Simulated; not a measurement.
# ReF3K, PBE: a self-consistent calculation at fixed positions

Program: an electronic-structure code (development build), plane waves with its own PAW datasets. The cell is a known structure type with other elements put in, then strained and with its atoms displaced. It was generated, and needn't be a real material.

## Input

Lengths are in Å, energies in eV and positions fractional. Keys for the starting density, mixing and convergence are left out.

```yaml
crystal:
  lattice:
    - [4.150832, 0.002275, -0.003674]
    - [0.002275, 4.142975, 0.001898]
    - [-0.003674, 0.001898, 4.147087]
  atoms:
    - { symbol: Re, position: [0.508762, 0.52259, 0.485134] }
    - { symbol: F, position: [0.012424, 0.470396, 0.464775] }
    - { symbol: F, position: [0.508628, 0.976461, 0.509855] }
    - { symbol: F, position: [0.496211, 0.489204, 0.963408] }
    - { symbol: K, position: [0.03025, 0.996226, 0.988213] }
kpoints:
  mp_grid: { grid: [4, 4, 4], shift: [0.5, 0.0, 0.5] }
magnetization:
  spin_polarized: false
scf:
  occupations: { method: fermi_dirac }
  lower_state_search: "off"
hamiltonian:
  pseudopotentials: { kind: paw }
  xc: pbe
basis:
  ecutwfc: 420
```

## Result

- Free energy: -14828.3706 eV per cell, -2965.6741 eV per atom (its zero depends on the PAW datasets)
- Energy extrapolated to zero smearing: -14828.3123 eV per cell
- Valence electrons: 45
- k-points at the start of the run: 32
- Spin: not polarised

Electrons near each atom are the smooth valence density's integral over a sphere (radii in Å: Re 1.40, F 0.96, K 1.40). The spheres may overlap, only waves up to 11 Å⁻¹ are summed, and the values aren't ionic charges.

| Atom | Electrons |
|---|---|
| Re 1 | 14.04 |
| F 2 | 6.75 |
| F 3 | 6.80 |
| F 4 | 6.76 |
| K 5 | 7.85 |

Long-wave Fourier components of the smooth valence density, as its integral over the cell times exp(-iG·r), in electrons:

| h k l | d, Å | Re | Im |
|---|---|---|---|
| 1 0 0 | 4.151 | -10.6 | -0.91 |
| 0 0 1 | 4.147 | -10.5 | -0.12 |
| 0 1 0 | 4.143 | -10.4 | 1.00 |
| 1 0 -1 | 2.936 | 7.76 | 0.24 |
| 1 1 0 | 2.934 | 7.46 | -3.01 |
| 0 1 1 | 2.932 | 7.44 | 0.18 |
| 1 0 1 | 2.931 | 7.79 | -3.01 |
| 1 -1 0 | 2.931 | 7.78 | 1.92 |
| 0 1 -1 | 2.930 | 7.58 | -2.60 |
| 1 1 -1 | 2.396 | 11.7 | 0.45 |
| 1 -1 -1 | 2.396 | 10.8 | -5.24 |
| 1 1 1 | 2.394 | 11.2 | 3.49 |
| 1 -1 1 | 2.391 | 11.5 | -2.26 |
| 2 0 0 | 2.075 | 20.0 | -2.59 |

This state isn't known to be the ground state.
